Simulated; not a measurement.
# YH3, PBE: a self-consistent calculation at fixed positions

Program: an electronic-structure code (development build), plane waves with its own PAW datasets. The system is an isolated atom, molecule or cluster in a periodic box.

## Input

Lengths are in Å, energies in eV and positions fractional. Keys for the starting density, mixing and convergence are left out.

```yaml
crystal:
  lattice:
    - [14.477422, 0.0, 0.0]
    - [0.0, 13.091773, 0.0]
    - [0.0, 0.0, 13.542771]
  atoms:
    - { symbol: "Y", position: [0.483228363, 0.521040445, 0.515750701] }
    - { symbol: H, position: [0.367977058, 0.593075798, 0.606627081] }
    - { symbol: H, position: [0.441710906, 0.406924202, 0.393372919] }
    - { symbol: H, position: [0.632022942, 0.562440026, 0.537768051] }
kpoints:
  mp_grid: { grid: [1, 1, 1], shift: [0.0, 0.0, 0.0] }
magnetization:
  spin_polarized: false
scf:
  occupations: { method: fermi_dirac, width: 0.0524 }
  lower_state_search: "off"
hamiltonian:
  pseudopotentials: { kind: paw }
  xc: pbe
basis:
  ecutwfc: 420
```

## Result

- Free energy: -3893.0508 eV per cell, -973.2627 eV per atom (its zero depends on the PAW datasets)
- Energy extrapolated to zero smearing: -3893.0508 eV per cell
- Valence electrons: 14
- k-points at the start of the run: 1
- Spin: not polarised

Electrons near each atom are the smooth valence density's integral over a sphere (radii in Å: Y 1.40, H 0.66). The spheres may overlap, only waves up to 11 Å⁻¹ are summed, and the values aren't ionic charges.

| Atom | Electrons |
|---|---|
| Y 1 | 8.59 |
| H 2 | 0.59 |
| H 3 | 0.58 |
| H 4 | 0.59 |

Long-wave Fourier components of the smooth valence density, as its integral over the cell times exp(-iG·r), in electrons:

| h k l | d, Å | Re | Im |
|---|---|---|---|
| 1 0 0 | 14.477 | -12.5 | -1.48 |
| 0 0 1 | 13.543 | -12.8 | 1.25 |
| 0 1 0 | 13.092 | -12.9 | 1.76 |
| 1 0 1 | 9.890 | 11.8 | 0.25 |
| 1 0 -1 | 9.890 | 11.4 | 2.04 |
| 1 1 0 | 9.710 | 11.6 | -0.10 |
| 1 -1 0 | 9.710 | 11.6 | 2.62 |
| 0 1 1 | 9.413 | 10.7 | -2.83 |
| 0 1 -1 | 9.413 | 13.1 | -0.51 |
| 1 1 1 | 7.891 | -9.92 | 1.60 |
| 1 1 -1 | 7.891 | -11.6 | -0.93 |
| 1 -1 1 | 7.891 | -11.9 | -1.85 |
| 1 -1 -1 | 7.891 | -9.69 | -2.77 |
| 2 0 0 | 7.239 | 9.10 | 2.63 |

This state isn't known to be the ground state.
